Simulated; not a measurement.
# Zn2Mn4O8, a composed functional +U: a self-consistent calculation at fixed positions

Program: an electronic-structure code (development build), plane waves with its own PAW datasets. The cell is strained, with displaced atoms. It was generated, and needn't be a real material.

## Input

Lengths are in Å, energies in eV and positions fractional. Keys for the starting density, mixing and convergence are left out.

```yaml
crystal:
  lattice:
    - [-0.000874, 5.733943, -0.134277]
    - [5.864252, -0.000874, 0.065881]
    - [2.878519, 2.974905, -4.772746]
  atoms:
    - { symbol: Zn, position: [0.004751, 0.992796, 0.011826] }
    - { symbol: Zn, position: [0.761491, 0.246263, 0.499605] }
    - { symbol: Mn, position: [0.883226, 0.613831, 0.759234] }
    - { symbol: Mn, position: [0.361852, 0.624117, 0.251722] }
    - { symbol: Mn, position: [0.354518, 0.628658, 0.76124] }
    - { symbol: Mn, position: [0.378683, 0.142794, 0.243522] }
    - { symbol: O, position: [0.615204, 0.380968, 0.223602] }
    - { symbol: O, position: [0.13921, 0.42214, 0.729128] }
    - { symbol: O, position: [0.149983, 0.396605, 0.230113] }
    - { symbol: O, position: [0.151993, 0.862057, 0.718825] }
    - { symbol: O, position: [0.127075, 0.855445, 0.278488] }
    - { symbol: O, position: [0.612173, 0.380244, 0.779434] }
    - { symbol: O, position: [0.581179, 0.861954, 0.277309] }
    - { symbol: O, position: [0.621281, 0.853067, 0.768301] }
kpoints:
  mp_grid: { grid: [4, 4, 4], shift: [0.0, 0.5, 0.5] }
magnetization:
  spin_polarized: false
scf:
  occupations: { method: fermi_dirac }
  lower_state_search: "off"
hamiltonian:
  pseudopotentials: { kind: paw }
  xc: { exchange: pbe, correlation: lyp }
  hubbard:
    projectors: all-electron-ortho-atomic
    sites: [{ species: Mn, l: d, u_eff: 3.22 }]
basis:
  ecutwfc: 420
```

## Result

- Free energy: -26769.5435 eV per cell, -1912.1103 eV per atom (its zero depends on the PAW datasets)
- Energy extrapolated to zero smearing: -26769.5384 eV per cell
- Valence electrons: 132
- k-points at the start of the run: 32
- Spin: not polarised

Electrons near each atom are the smooth valence density's integral over a sphere (radii in Å: Zn 1.40, Mn 1.40, O 0.95). The spheres may overlap, only waves up to 11 Å⁻¹ are summed, and the values aren't ionic charges.

| Atom | Electrons |
|---|---|
| Zn 1 | 11.32 |
| Zn 2 | 11.57 |
| Mn 3 | 15.04 |
| Mn 4 | 14.95 |
| Mn 5 | 15.14 |
| Mn 6 | 14.86 |
| O 7 | 5.68 |
| O 8 | 5.73 |
| O 9 | 5.74 |
| O 10 | 5.73 |
| O 11 | 5.68 |
| O 12 | 5.66 |
| O 13 | 5.66 |
| O 14 | 5.65 |

Eigenvalues of the Hubbard occupation matrices (for one spin):

- Mn 3 3d: 0.17 0.21 0.32 0.97 0.99
- Mn 4 3d: 0.15 0.20 0.33 0.98 0.99
- Mn 5 3d: 0.16 0.21 0.33 0.97 0.99
- Mn 6 3d: 0.14 0.22 0.31 0.98 0.99

Long-wave Fourier components of the smooth valence density, as the integral over the cell of the density times exp(-iG·r), in electrons:

| h k l | d, Å | Re | Im |
|---|---|---|---|
| 0 1 0 | 5.036 | -12.5 | 10.5 |
| 1 0 1 | 5.005 | -11.0 | 10.5 |
| 0 1 1 | 4.935 | -12.9 | -10.4 |
| 1 0 0 | 4.804 | -8.12 | -13.4 |
| 0 0 1 | 4.734 | 1.50 | -0.78 |
| 1 1 1 | 4.099 | 0.76 | -0.01 |
| 1 -1 0 | 4.097 | -5.36 | 0.23 |
| 1 -1 1 | 3.175 | 17.8 | -5.77 |
| 1 1 2 | 3.126 | 17.8 | -4.85 |
| 1 1 0 | 3.072 | 17.8 | 4.11 |
| 1 -1 -1 | 3.026 | 17.5 | 1.61 |
| 0 2 1 | 2.932 | 17.5 | 2.88 |
| 2 0 1 | 2.865 | 17.0 | -3.41 |
| 1 0 2 | 2.820 | 19.5 | 21.7 |

This state isn't known to be the ground state. Spin polarisation was switched off, and a magnetic state may lie much lower.
